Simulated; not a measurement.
# Fe2SrP2, HSE06: a self-consistent calculation at fixed positions

Program: an electronic-structure code (development build), plane waves with its own PAW datasets. The cell is a known structure type with other elements put in, at an estimated volume. It was generated, and needn't be a real material.

## Input

Lengths are in Å, energies in eV and positions fractional. Keys for the starting density, mixing and convergence are left out.

```yaml
crystal:
  lattice:
    - [0.0, 3.76101862, 0.0]
    - [3.76101862, 0.0, 0.0]
    - [1.88050931, 1.88050931, -6.09304724]
  atoms:
    - { symbol: Fe, position: [0.75, 0.25, 0.5], spin: 4.0 }
    - { symbol: Fe, position: [0.25, 0.75, 0.5], spin: 4.0 }
    - { symbol: Sr, position: [0.0, 0.0, 0.0], spin: 0.0 }
    - { symbol: P, position: [0.3456, 0.3456, 0.3088], spin: 0.0 }
    - { symbol: P, position: [0.6544, 0.6544, 0.6912], spin: 0.0 }
kpoints:
  mp_grid: { grid: [5, 5, 3], shift: [0, 0, 0] }
magnetization:
  spin_polarized: true
scf:
  occupations: { method: fermi_dirac, width: 0.0602 }
hamiltonian:
  pseudopotentials: { kind: paw }
  xc: hse06
basis:
  ecutwfc: 420
```

## Result

- Free energy: -14019.8189 eV per cell, -2803.9638 eV per atom (its zero depends on the PAW datasets)
- Energy extrapolated to zero smearing: -14019.8150 eV per cell
- Valence electrons: 52
- k-points at the start of the run: 24
- Spin: collinear
- Total spin moment of the cell: about 0.3 μB

Electrons near each atom are the smooth valence density's integral over a sphere (radii in Å: Fe 1.40, Sr 1.40, P 1.39). The spheres may overlap, only waves up to 11 Å⁻¹ are summed, and the values aren't ionic charges. The spin moments are the program's own, from other spheres that don't overlap.

| Atom | Electrons | Spin moment, μB |
|---|---|---|
| Fe 1 | 16.31 | 2.61 |
| Fe 2 | 16.35 | -2.37 |
| Sr 3 | 8.02 | 0.00 |
| P 4 | 5.17 | 0.04 |
| P 5 | 5.17 | 0.02 |

Long-wave Fourier components of the smooth valence density, as its integral over the cell times exp(-iG·r), in electrons:

| h k l | d, Å | Re | Im |
|---|---|---|---|
| 0 0 1 | 6.093 | -24.2 | 0.01 |
| 0 1 0 | 3.594 | 2.69 | 0.04 |
| 0 1 1 | 3.594 | 2.71 | -0.03 |
| 1 0 0 | 3.594 | 2.68 | -0.03 |
| 1 0 1 | 3.594 | 2.67 | 0.05 |
| 0 0 2 | 3.046 | 24.9 | -0.01 |
| 0 1 2 | 2.760 | 6.94 | 0.00 |
| 0 1 -1 | 2.760 | 6.98 | -0.02 |
| 1 0 2 | 2.760 | 7.03 | 0.01 |
| 1 0 -1 | 2.760 | 7.00 | 0.01 |
| 1 1 1 | 2.659 | -14.5 | 0.00 |
| 1 -1 0 | 2.659 | -14.5 | -0.02 |
| 1 1 0 | 2.437 | 22.7 | 0.00 |
| 1 1 2 | 2.437 | 22.7 | -0.01 |

This state isn't known to be the ground state.
